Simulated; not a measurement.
# EuP2Mn2, r2SCAN +U: a self-consistent calculation at fixed positions

Program: an electronic-structure code (development build), plane waves with its own PAW datasets. The cell is strained, with displaced atoms. It was generated, and needn't be a real material.

## Input

Lengths are in Å, energies in eV and positions fractional. Keys for the starting density, mixing and convergence are left out.

```yaml
crystal:
  lattice:
    - [2.088277, 3.637732, 0.000784]
    - [-2.104057, 3.646843, 0.005412]
    - [-0.007858, 0.006074, 7.122417]
  atoms:
    - { symbol: Eu, position: [0.033395, 0.984817, 0.010582] }
    - { symbol: P, position: [0.396462, 0.297192, 0.270582] }
    - { symbol: P, position: [0.654304, 0.716717, 0.749598] }
    - { symbol: Mn, position: [0.351264, 0.247173, 0.636556] }
    - { symbol: Mn, position: [0.702034, 0.718103, 0.330574] }
kpoints:
  mp_grid: { grid: [5, 5, 3], shift: [0.5, 0.5, 0.0] }
magnetization:
  spin_polarized: true
scf:
  occupations: { method: gaussian, width: 0.0377 }
hamiltonian:
  pseudopotentials: { kind: paw }
  xc: r2scan
  hubbard:
    projectors: all-electron-ortho-atomic
    sites:
      - { species: Eu, l: f, u: 8.27, j: 0.62 }
      - { species: Mn, l: d, u: 2.16, j: 0.61 }
basis:
  ecutwfc: 500
```

## Result

- Free energy: -18108.4658 eV per cell, -3621.6932 eV per atom (its zero depends on the PAW datasets)
- Energy extrapolated to zero smearing: -18108.4658 eV per cell
- Valence electrons: 57
- k-points at the start of the run: 38
- Spin: collinear
- Total spin moment of the cell: about 7.0 μB

Electrons near each atom are the smooth valence density's integral over a sphere (radii in Å: Eu 1.40, P 1.39, Mn 1.40). The spheres may overlap, only waves up to 11 Å⁻¹ are summed, and the values aren't ionic charges. The spin moments are the program's own, from other spheres that don't overlap.

| Atom | Electrons | Spin moment, μB |
|---|---|---|
| Eu 1 | 14.91 | 6.90 |
| P 2 | 4.85 | -0.02 |
| P 3 | 4.79 | -0.04 |
| Mn 4 | 14.20 | 3.83 |
| Mn 5 | 14.19 | -3.91 |

Long-wave Fourier components of the smooth valence density, as its integral over the cell times exp(-iG·r), in electrons:

| h k l | d, Å | Re | Im |
|---|---|---|---|
| 0 0 1 | 7.122 | -1.30 | -2.56 |
| 1 1 0 | 3.642 | -10.8 | 0.41 |
| 0 1 0 | 3.640 | 8.08 | 0.94 |
| 1 0 0 | 3.627 | -2.66 | -0.07 |
| 0 0 2 | 3.561 | -1.55 | -2.47 |
| 0 1 1 | 3.245 | 24.5 | 4.70 |
| 1 1 1 | 3.245 | 15.1 | -2.85 |
| 1 1 -1 | 3.241 | 26.5 | -3.21 |
| 0 1 -1 | 3.238 | -1.84 | 1.66 |
| 1 0 -1 | 3.233 | 3.84 | 0.93 |
| 1 0 1 | 3.231 | 28.4 | -3.56 |
| 0 1 2 | 2.549 | -6.70 | -5.68 |
| 1 1 2 | 2.549 | 23.6 | -0.23 |
| 1 1 -2 | 2.544 | 6.20 | 1.04 |

This state isn't known to be the ground state.
